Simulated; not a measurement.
# Dy4Rh4Ge4, PBE: a self-consistent calculation at fixed positions

Program: an electronic-structure code (development build), plane waves with its own PAW datasets. The cell is disordered. It was generated, and needn't be a real material.

## Input

Lengths are in Å, energies in eV and positions fractional. Keys for the starting density, mixing and convergence are left out.

```yaml
crystal:
  lattice:
    - [6.397365, -0.69356, -1.264933]
    - [-0.828237, 5.490077, -0.403541]
    - [0.714988, 0.529115, 6.433829]
  atoms:
    - { symbol: Dy, position: [0.060719, 0.478482, 0.32599] }
    - { symbol: Dy, position: [0.669811, 0.208632, 0.923329] }
    - { symbol: Dy, position: [0.474096, 0.29315, 0.330772] }
    - { symbol: Dy, position: [0.790424, 0.663093, 0.638828] }
    - { symbol: Rh, position: [0.423026, 0.887154, 0.602017] }
    - { symbol: Rh, position: [0.121231, 0.25593, 0.947154] }
    - { symbol: Rh, position: [0.106417, 0.787138, 0.977323] }
    - { symbol: Rh, position: [0.439041, 0.792391, 0.217872] }
    - { symbol: Ge, position: [0.109032, 0.97407, 0.417483] }
    - { symbol: Ge, position: [0.910892, 0.159678, 0.616123] }
    - { symbol: Ge, position: [0.476832, 0.593627, 0.893918] }
    - { symbol: Ge, position: [0.760558, 0.685626, 0.143358] }
kpoints:
  mp_grid: { grid: [3, 4, 3], shift: [0.0, 0.5, 0.5] }
magnetization:
  spin_polarized: false
scf:
  occupations: { method: fermi_dirac }
  lower_state_search: "off"
hamiltonian:
  pseudopotentials: { kind: paw }
  xc: pbe
basis:
  ecutwfc: 420
```

## Result

- Free energy: -85200.9111 eV per cell, -7100.0759 eV per atom (its zero depends on the PAW datasets)
- Energy extrapolated to zero smearing: -85199.4823 eV per cell
- Valence electrons: 204
- k-points at the start of the run: 18
- Spin: not polarised

Electrons near each atom are the smooth valence density's integral over a sphere (radii in Å: Dy 1.40, Rh 1.40, Ge 1.40). The spheres may overlap, only waves up to 11 Å⁻¹ are summed, and the values aren't ionic charges.

| Atom | Electrons |
|---|---|
| Dy 1 | 18.24 |
| Dy 2 | 18.09 |
| Dy 3 | 18.11 |
| Dy 4 | 18.16 |
| Rh 5 | 16.33 |
| Rh 6 | 16.22 |
| Rh 7 | 16.21 |
| Rh 8 | 16.52 |
| Ge 9 | 13.29 |
| Ge 10 | 13.34 |
| Ge 11 | 13.35 |
| Ge 12 | 13.37 |

Long-wave Fourier components of the smooth valence density, as its integral over the cell times exp(-iG·r), in electrons:

| h k l | d, Å | Re | Im |
|---|---|---|---|
| 0 0 1 | 6.464 | 5.29 | -8.03 |
| 1 0 0 | 6.344 | -0.83 | -0.08 |
| 0 1 0 | 5.408 | -4.30 | 12.5 |
| 1 0 -1 | 4.764 | 15.7 | -3.84 |
| 1 -1 0 | 4.703 | -3.21 | -4.61 |
| 1 0 1 | 4.323 | -24.8 | 5.10 |
| 0 1 -1 | 4.212 | -15.3 | -12.7 |
| 0 1 1 | 4.087 | -8.15 | 11.2 |
| 1 -1 -1 | 3.888 | 9.40 | 2.58 |
| 1 -1 1 | 3.724 | -7.71 | 8.74 |
| 1 1 0 | 3.704 | 0.35 | -19.5 |
| 1 1 -1 | 3.327 | 3.44 | -4.10 |
| 0 0 2 | 3.232 | 9.44 | 13.5 |
| 2 0 0 | 3.172 | 27.2 | -11.4 |

This state isn't known to be the ground state.
